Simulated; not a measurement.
# VH2, r2SCAN: a self-consistent calculation at fixed positions

Program: an electronic-structure code (development build), plane waves with its own PAW datasets. The cell is a known structure type with other elements put in, at an estimated volume. It was generated, and needn't be a real material.

## Input

Lengths are in Å, energies in eV and positions fractional. Keys for the starting density, mixing and convergence are left out.

```yaml
crystal:
  lattice:
    - [0.0, 2.192753, 2.192753]
    - [2.192753, 0.0, 2.192753]
    - [2.192753, 2.192753, 0.0]
  atoms:
    - { symbol: V, position: [0.0, 0.0, 0.0] }
    - { symbol: H, position: [0.25, 0.25, 0.25] }
    - { symbol: H, position: [0.75, 0.75, 0.75] }
kpoints:
  mp_grid: { grid: [7, 7, 7], shift: [0.0, 0.0, 0.0] }
magnetization:
  spin_polarized: false
scf:
  occupations: { method: fermi_dirac }
  lower_state_search: "off"
hamiltonian:
  pseudopotentials: { kind: paw }
  xc: r2scan
basis:
  ecutwfc: 500
```

## Result

- Free energy: -2949.5082 eV per cell, -983.1694 eV per atom (its zero depends on the PAW datasets)
- Energy extrapolated to zero smearing: -2949.4805 eV per cell
- Valence electrons: 15
- k-points at the start of the run: 20
- Spin: not polarised

Electrons near each atom are the smooth valence density's integral over a sphere (radii in Å: V 1.40, H 0.66). The spheres may overlap, only waves up to 11 Å⁻¹ are summed, and the values aren't ionic charges.

| Atom | Electrons |
|---|---|
| V 1 | 12.28 |
| H 2 | 0.73 |
| H 3 | 0.73 |

Long-wave Fourier components of the smooth valence density, as its integral over the cell times exp(-iG·r), in electrons:

| h k l | d, Å | Re | Im |
|---|---|---|---|
| 0 0 1 | 2.532 | 7.22 | 0.00 |
| 0 1 0 | 2.532 | 7.22 | 0.00 |
| 1 0 0 | 2.532 | 7.22 | 0.00 |
| 1 1 1 | 2.532 | 7.22 | 0.00 |
| 0 1 1 | 2.193 | 5.28 | 0.00 |
| 1 0 1 | 2.193 | 5.28 | 0.00 |
| 1 1 0 | 2.193 | 5.28 | 0.00 |
| 0 1 -1 | 1.550 | 4.57 | 0.00 |
| 1 0 -1 | 1.550 | 4.57 | 0.00 |
| 1 1 2 | 1.550 | 4.57 | 0.00 |
| 1 2 1 | 1.550 | 4.57 | 0.00 |
| 1 -1 0 | 1.550 | 4.57 | 0.00 |
| 2 1 1 | 1.550 | 4.57 | 0.00 |
| 0 1 2 | 1.322 | 2.89 | 0.00 |

This state isn't known to be the ground state.
